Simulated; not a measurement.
# RuYbAu2, PBEsol: a self-consistent calculation at fixed positions

Program: an electronic-structure code (development build), plane waves with its own PAW datasets. The cell is a known structure type with other elements put in, then strained and with its atoms displaced. It was generated, and needn't be a real material.

## Input

Lengths are in Å, energies in eV and positions fractional. Keys for the starting density, mixing and convergence are left out.

```yaml
crystal:
  lattice:
    - [-0.0078, 3.312339, 3.276374]
    - [3.234948, -0.029619, 3.298194]
    - [3.239252, 3.338462, -0.033923]
  atoms:
    - { symbol: Ru, position: [0.059031, 0.936449, 0.018231] }
    - { symbol: Yb, position: [0.470211, 0.492211, 0.553028] }
    - { symbol: Au, position: [0.214172, 0.24722, 0.253112] }
    - { symbol: Au, position: [0.765088, 0.747309, 0.763129] }
kpoints:
  mp_grid: { grid: [5, 5, 5], shift: [0.5, 0.0, 0.5] }
magnetization:
  spin_polarized: false
scf:
  occupations: { method: fermi_dirac }
  lower_state_search: "off"
hamiltonian:
  pseudopotentials: { kind: paw }
  xc: pbesol
basis:
  ecutwfc: 420
```

## Result

- Free energy: -45507.1569 eV per cell, -11376.7892 eV per atom (its zero depends on the PAW datasets)
- Energy extrapolated to zero smearing: -45507.0445 eV per cell
- Valence electrons: 78
- k-points at the start of the run: 63
- Spin: not polarised

Electrons near each atom are the smooth valence density's integral over a sphere (radii in Å: Ru 1.40, Yb 1.40, Au 1.40). The spheres may overlap, only waves up to 11 Å⁻¹ are summed, and the values aren't ionic charges.

| Atom | Electrons |
|---|---|
| Ru 1 | 15.05 |
| Yb 2 | 22.30 |
| Au 3 | 18.03 |
| Au 4 | 18.01 |

Long-wave Fourier components of the smooth valence density, as its integral over the cell times exp(-iG·r), in electrons:

| h k l | d, Å | Re | Im |
|---|---|---|---|
| 0 0 1 | 3.828 | -5.17 | 4.73 |
| 0 1 0 | 3.821 | -7.89 | 3.63 |
| 1 0 0 | 3.789 | -3.04 | -7.38 |
| 1 1 1 | 3.777 | -12.2 | 0.64 |
| 1 0 1 | 3.340 | 1.54 | -7.87 |
| 1 1 0 | 3.304 | 2.43 | 2.31 |
| 0 1 1 | 3.241 | 1.43 | -1.06 |
| 0 1 -1 | 2.369 | 37.4 | 10.0 |
| 2 1 1 | 2.329 | 36.7 | -0.39 |
| 1 -1 0 | 2.327 | 36.1 | -2.33 |
| 1 1 2 | 2.325 | 36.7 | -7.47 |
| 1 0 -1 | 2.318 | 36.0 | 6.94 |
| 1 2 1 | 2.309 | 37.6 | 2.40 |
| 1 0 2 | 2.016 | -8.95 | 2.31 |

This state isn't known to be the ground state.
